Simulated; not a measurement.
# K2Br2F8, r2SCAN: a self-consistent calculation at fixed positions

Program: an electronic-structure code (development build), plane waves with its own PAW datasets. The cell matches entry 2310667 of the Crystallography Open Database, at 1.048 times its volume per atom.

## Input

Lengths are in Å, energies in eV and positions fractional. Keys for the starting density, mixing and convergence are left out.

```yaml
crystal:
  lattice:
    - [-3.13520089, 3.13520089, 5.63818197]
    - [3.13520089, -3.13520089, 5.63818197]
    - [3.13520089, 3.13520089, -5.63818197]
  atoms:
    - { symbol: K, position: [0.0, 0.0, 0.0] }
    - { symbol: K, position: [0.5, 0.5, 0.0] }
    - { symbol: Br, position: [0.75, 0.25, 0.5] }
    - { symbol: Br, position: [0.25, 0.75, 0.5] }
    - { symbol: F, position: [0.808, 0.308, 0.822] }
    - { symbol: F, position: [0.308, 0.486, 0.5] }
    - { symbol: F, position: [0.486, 0.986, 0.178] }
    - { symbol: F, position: [0.986, 0.808, 0.5] }
    - { symbol: F, position: [0.692, 0.514, 0.5] }
    - { symbol: F, position: [0.192, 0.692, 0.178] }
    - { symbol: F, position: [0.014, 0.192, 0.5] }
    - { symbol: F, position: [0.514, 0.014, 0.822] }
kpoints:
  mp_grid: { grid: [4, 4, 4], shift: [0.5, 0.5, 0.5] }
magnetization:
  spin_polarized: false
scf:
  occupations: { method: fermi_dirac }
  lower_state_search: "off"
hamiltonian:
  pseudopotentials: { kind: paw }
  xc: r2scan
basis:
  ecutwfc: 500
```

## Result

- Free energy: -15135.4957 eV per cell, -1261.2913 eV per atom (its zero depends on the PAW datasets)
- Energy extrapolated to zero smearing: -15135.2785 eV per cell
- Valence electrons: 88
- k-points at the start of the run: 11
- Spin: not polarised

Electrons near each atom are the smooth valence density's integral over a sphere (radii in Å: K 1.40, Br 1.40, F 0.96). The spheres may overlap, only waves up to 11 Å⁻¹ are summed, and the values aren't ionic charges.

| Atom | Electrons |
|---|---|
| K 1 | 7.79 |
| K 2 | 7.79 |
| Br 3 | 7.08 |
| Br 4 | 7.08 |
| F 5 | 6.72 |
| F 6 | 6.72 |
| F 7 | 6.72 |
| F 8 | 6.72 |
| F 9 | 6.72 |
| F 10 | 6.72 |
| F 11 | 6.72 |
| F 12 | 6.72 |

Long-wave Fourier components of the smooth valence density, as its integral over the cell times exp(-iG·r), in electrons:

| h k l | d, Å | Re | Im |
|---|---|---|---|
| 1 1 -1 | 5.638 | -10.1 | 0.00 |
| 0 0 1 | 4.434 | -9.51 | 0.00 |
| 1 -1 0 | 4.434 | -9.51 | 0.00 |
| 2 0 -1 | 3.485 | 21.5 | 0.00 |
| 0 2 -1 | 3.485 | 21.5 | 0.00 |
| 1 1 0 | 3.485 | 21.5 | 0.00 |
| 1 1 -2 | 3.485 | 21.5 | 0.00 |
| 1 -1 1 | 3.135 | -3.69 | 0.00 |
| 1 -1 -1 | 3.135 | -3.69 | 0.00 |
| 2 2 -2 | 2.819 | -21.6 | 0.00 |
| 0 2 0 | 2.740 | 10.0 | 0.00 |
| 0 2 -2 | 2.740 | 10.0 | 0.00 |
| 2 0 0 | 2.740 | 10.0 | 0.00 |
| 2 0 -2 | 2.740 | 10.0 | 0.00 |

This state isn't known to be the ground state.
